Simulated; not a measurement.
# Ga15, a composed functional: a self-consistent calculation at fixed positions

Program: an electronic-structure code (development build), plane waves with its own PAW datasets. The cell is a known structure type with other elements put in, at an estimated volume. It was generated, and needn't be a real material.

## Input

Lengths are in Å, energies in eV and positions fractional. Keys for the starting density, mixing and convergence are left out.

```yaml
crystal:
  lattice:
    - [3.94811, 2.279444, 5.681778]
    - [-3.94811, 2.279444, 5.681778]
    - [0.0, -4.558888, 5.681778]
  atoms:
    - { symbol: Ga, position: [0.5, 0.5, 0.5] }
    - { symbol: Ga, position: [0.8039, 0.3161, 0.8039] }
    - { symbol: Ga, position: [0.8039, 0.8039, 0.3161] }
    - { symbol: Ga, position: [0.3161, 0.8039, 0.8039] }
    - { symbol: Ga, position: [0.1961, 0.6839, 0.1961] }
    - { symbol: Ga, position: [0.6839, 0.1961, 0.1961] }
    - { symbol: Ga, position: [0.1961, 0.1961, 0.6839] }
    - { symbol: Ga, position: [0.006, 0.3295, 0.006] }
    - { symbol: Ga, position: [0.006, 0.006, 0.3295] }
    - { symbol: Ga, position: [0.3295, 0.006, 0.006] }
    - { symbol: Ga, position: [0.994, 0.6705, 0.994] }
    - { symbol: Ga, position: [0.6705, 0.994, 0.994] }
    - { symbol: Ga, position: [0.994, 0.994, 0.6705] }
    - { symbol: Ga, position: [0.6192, 0.6192, 0.6192] }
    - { symbol: Ga, position: [0.3808, 0.3808, 0.3808] }
kpoints:
  mp_grid: { grid: [3, 3, 3], shift: [0.0, 0.0, 0.0] }
magnetization:
  spin_polarized: false
scf:
  occupations: { method: fermi_dirac }
  lower_state_search: "off"
hamiltonian:
  pseudopotentials: { kind: paw }
  xc: { exchange: r2scan, correlation: pbe }
basis:
  ecutwfc: 500
```

## Result

- Free energy: -56840.2325 eV per cell, -3789.3488 eV per atom (its zero depends on the PAW datasets)
- Energy extrapolated to zero smearing: -56840.1192 eV per cell
- Valence electrons: 195
- k-points at the start of the run: 6
- Spin: not polarised

Electrons near each atom are the smooth valence density's integral over a sphere (radii in Å: Ga 1.40). The spheres may overlap, only waves up to 11 Å⁻¹ are summed, and the values aren't ionic charges.

| Atom | Electrons |
|---|---|
| Ga 1 | 12.45 |
| Ga 2 | 12.45 |
| Ga 3 | 12.45 |
| Ga 4 | 12.45 |
| Ga 5 | 12.45 |
| Ga 6 | 12.45 |
| Ga 7 | 12.45 |
| Ga 8 | 12.30 |
| Ga 9 | 12.30 |
| Ga 10 | 12.30 |
| Ga 11 | 12.30 |
| Ga 12 | 12.30 |
| Ga 13 | 12.30 |
| Ga 14 | 12.87 |
| Ga 15 | 12.87 |

Long-wave Fourier components of the smooth valence density, as its integral over the cell times exp(-iG·r), in electrons:

| h k l | d, Å | Re | Im |
|---|---|---|---|
| 0 1 0 | 6.347 | 12.9 | 0.00 |
| 1 0 0 | 6.347 | 12.9 | 0.00 |
| 0 0 1 | 6.347 | 12.9 | 0.00 |
| 1 1 1 | 5.682 | 26.9 | 0.00 |
| 1 1 0 | 5.334 | 27.7 | 0.00 |
| 0 1 1 | 5.334 | 27.7 | 0.00 |
| 1 0 1 | 5.334 | 27.7 | 0.00 |
| 0 1 -1 | 3.948 | 12.7 | 0.00 |
| 1 0 -1 | 3.948 | 12.7 | 0.00 |
| 1 -1 0 | 3.948 | 12.7 | 0.00 |
| 1 1 2 | 3.617 | -46.7 | 0.00 |
| 1 2 1 | 3.617 | -46.7 | 0.00 |
| 2 1 1 | 3.617 | -46.7 | 0.00 |
| 1 1 -1 | 3.352 | -70.7 | 0.00 |

This state isn't known to be the ground state.
